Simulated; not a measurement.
# Sr8Sn4S16, PBE: a self-consistent calculation at fixed positions

Program: an electronic-structure code (development build), plane waves with its own PAW datasets. The cell is disordered. It was generated, and needn't be a real material.

## Input

Lengths are in Å, energies in eV and positions fractional. Keys for the starting density, mixing and convergence are left out.

```yaml
crystal:
  lattice:
    - [8.680878, 0.369891, 0.49973]
    - [-1.289369, 9.599904, 2.266533]
    - [-0.744412, 0.389898, 9.129881]
  atoms:
    - { symbol: Sr, position: [0.515025, 0.256116, 0.442028] }
    - { symbol: Sr, position: [0.939825, 0.157333, 0.120842] }
    - { symbol: Sr, position: [0.806949, 0.164565, 0.735684] }
    - { symbol: Sr, position: [0.917449, 0.839174, 0.657942] }
    - { symbol: Sr, position: [0.697876, 0.527487, 0.608592] }
    - { symbol: Sr, position: [0.426119, 0.807562, 0.933213] }
    - { symbol: Sr, position: [0.168078, 0.377967, 0.584939] }
    - { symbol: Sr, position: [0.232769, 0.449329, 0.167181] }
    - { symbol: Sn, position: [0.129786, 0.013908, 0.863522] }
    - { symbol: Sn, position: [0.488345, 0.687126, 0.3084] }
    - { symbol: Sn, position: [0.230535, 0.835631, 0.388841] }
    - { symbol: Sn, position: [0.460143, 0.254995, 0.814265] }
    - { symbol: S, position: [0.023173, 0.842795, 0.154987] }
    - { symbol: S, position: [0.617167, 0.04371, 0.038443] }
    - { symbol: S, position: [0.961553, 0.423974, 0.841748] }
    - { symbol: S, position: [0.376858, 0.641376, 0.608398] }
    - { symbol: S, position: [0.334276, 0.064219, 0.076418] }
    - { symbol: S, position: [0.770665, 0.404174, 0.201582] }
    - { symbol: S, position: [0.776501, 0.660376, 0.20128] }
    - { symbol: S, position: [0.238164, 0.122585, 0.30865] }
    - { symbol: S, position: [0.549368, 0.923309, 0.417449] }
    - { symbol: S, position: [0.537742, 0.291182, 0.094302] }
    - { symbol: S, position: [0.794297, 0.873529, 0.973894] }
    - { symbol: S, position: [0.99544, 0.632054, 0.39142] }
    - { symbol: S, position: [0.18741, 0.604694, 0.822917] }
    - { symbol: S, position: [0.002315, 0.144521, 0.459238] }
    - { symbol: S, position: [0.958644, 0.611661, 0.989602] }
    - { symbol: S, position: [0.250499, 0.998116, 0.5918] }
kpoints:
  mp_grid: { grid: [2, 2, 2], shift: [0.0, 0.5, 0.5] }
magnetization:
  spin_polarized: false
scf:
  occupations: { method: fermi_dirac }
  lower_state_search: "off"
hamiltonian:
  pseudopotentials: { kind: paw }
  xc: pbe
basis:
  ecutwfc: 420
```

## Result

- Free energy: -66892.8114 eV per cell, -2389.0290 eV per atom (its zero depends on the PAW datasets)
- Energy extrapolated to zero smearing: -66892.5190 eV per cell
- Valence electrons: 232
- k-points at the start of the run: 4
- Spin: not polarised

Electrons near each atom are the smooth valence density's integral over a sphere (radii in Å: Sr 1.40, Sn 1.40, S 1.32). The spheres may overlap, only waves up to 11 Å⁻¹ are summed, and the values aren't ionic charges.

| Atom | Electrons |
|---|---|
| Sr 1 | 8.02 |
| Sr 2 | 7.99 |
| Sr 3 | 8.08 |
| Sr 4 | 7.97 |
| Sr 5 | 8.02 |
| Sr 6 | 7.98 |
| Sr 7 | 8.02 |
| Sr 8 | 7.97 |
| Sn 9 | 12.18 |
| Sn 10 | 12.17 |
| Sn 11 | 12.13 |
| Sn 12 | 12.16 |
| S 13 | 5.19 |
| S 14 | 5.16 |
| S 15 | 5.21 |
| S 16 | 5.22 |
| S 17 | 5.19 |
| S 18 | 5.07 |
| S 19 | 5.11 |
| S 20 | 5.26 |
| S 21 | 5.09 |
| S 22 | 5.11 |
| S 23 | 5.20 |
| S 24 | 5.21 |
| S 25 | 5.18 |
| S 26 | 5.23 |
| S 27 | 5.10 |
| S 28 | 5.19 |

Long-wave Fourier components of the smooth valence density, as its integral over the cell times exp(-iG·r), in electrons:

| h k l | d, Å | Re | Im |
|---|---|---|---|
| 0 1 0 | 9.530 | 13.1 | 1.62 |
| 0 0 1 | 8.806 | 1.67 | -3.07 |
| 1 0 0 | 8.678 | 1.11 | -21.5 |
| 0 1 1 | 7.605 | 27.3 | -4.19 |
| 1 -1 0 | 6.659 | 0.56 | -16.5 |
| 1 1 0 | 6.198 | 12.0 | -6.66 |
| 1 0 -1 | 6.185 | 8.70 | -0.74 |
| 1 0 1 | 6.178 | 4.31 | 18.9 |
| 1 -1 -1 | 5.893 | -8.22 | -2.84 |
| 0 1 -1 | 5.724 | -4.99 | -13.4 |
| 1 1 1 | 5.561 | -23.0 | 13.1 |
| 1 -1 1 | 4.874 | 3.69 | 2.69 |
| 0 2 1 | 4.783 | 4.81 | 7.34 |
| 0 2 0 | 4.765 | -11.8 | -4.91 |

This state isn't known to be the ground state.
